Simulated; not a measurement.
# Si4Nb4Ir4, a composed functional: a self-consistent calculation at fixed positions

Program: an electronic-structure code (development build), plane waves with its own PAW datasets. The cell is disordered. It was generated, and needn't be a real material.

## Input

Lengths are in Å, energies in eV and positions fractional. Keys for the starting density, mixing and convergence are left out.

```yaml
crystal:
  lattice:
    - [5.276688, 0.811179, -0.75005]
    - [0.299063, 6.020053, -1.499833]
    - [-0.176385, 1.092108, 5.540245]
  atoms:
    - { symbol: Si, position: [0.7219, 0.1605, 0.356539] }
    - { symbol: Si, position: [0.832657, 0.808168, 0.673244] }
    - { symbol: Si, position: [0.134769, 0.627683, 0.029365] }
    - { symbol: Si, position: [0.357998, 0.373307, 0.263773] }
    - { symbol: Nb, position: [0.547355, 0.607107, 0.87682] }
    - { symbol: Nb, position: [0.843295, 0.194909, 0.782009] }
    - { symbol: Nb, position: [0.412536, 0.098702, 0.931006] }
    - { symbol: Nb, position: [0.143024, 0.453345, 0.628092] }
    - { symbol: Ir, position: [0.396482, 0.878357, 0.520881] }
    - { symbol: Ir, position: [0.742014, 0.796425, 0.257795] }
    - { symbol: Ir, position: [0.918956, 0.398855, 0.19353] }
    - { symbol: Ir, position: [0.075806, 0.989389, 0.169713] }
kpoints:
  mp_grid: { grid: [4, 3, 3], shift: [0.0, 0.0, 0.0] }
magnetization:
  spin_polarized: false
scf:
  occupations: { method: fermi_dirac }
  lower_state_search: "off"
hamiltonian:
  pseudopotentials: { kind: paw }
  xc: { exchange: r2scan, correlation: pbe }
basis:
  ecutwfc: 500
```

## Result

- Free energy: -68589.3381 eV per cell, -5715.7782 eV per atom (its zero depends on the PAW datasets)
- Energy extrapolated to zero smearing: -68589.2007 eV per cell
- Valence electrons: 136
- k-points at the start of the run: 19
- Spin: not polarised

Electrons near each atom are the smooth valence density's integral over a sphere (radii in Å: Si 1.40, Nb 1.40, Ir 1.40). The spheres may overlap, only waves up to 11 Å⁻¹ are summed, and the values aren't ionic charges.

| Atom | Electrons |
|---|---|
| Si 1 | 4.60 |
| Si 2 | 4.17 |
| Si 3 | 4.44 |
| Si 4 | 4.32 |
| Nb 5 | 11.67 |
| Nb 6 | 11.79 |
| Nb 7 | 11.55 |
| Nb 8 | 11.69 |
| Ir 9 | 16.28 |
| Ir 10 | 16.68 |
| Ir 11 | 16.82 |
| Ir 12 | 16.67 |

Long-wave Fourier components of the smooth valence density, as the integral over the cell of the density times exp(-iG·r), in electrons:

| h k l | d, Å | Re | Im |
|---|---|---|---|
| 0 1 0 | 6.048 | 9.86 | 3.95 |
| 0 0 1 | 5.595 | 8.34 | -11.9 |
| 1 0 0 | 5.206 | 7.37 | 4.97 |
| 1 1 0 | 4.466 | -10.7 | -23.3 |
| 0 1 -1 | 4.149 | -9.60 | -2.82 |
| 1 0 -1 | 4.085 | -5.76 | 25.6 |
| 0 1 1 | 4.066 | 8.01 | -17.8 |
| 1 1 -1 | 3.728 | 13.1 | -9.82 |
| 1 0 1 | 3.586 | 14.0 | -11.1 |
| 1 -1 0 | 3.573 | -5.56 | 10.9 |
| 1 1 1 | 3.293 | 2.49 | 4.81 |
| 1 -1 -1 | 3.123 | 21.4 | -0.21 |
| 0 2 0 | 3.024 | 7.82 | 12.6 |
| 1 -1 1 | 2.911 | 3.39 | -20.6 |

This state isn't known to be the ground state.
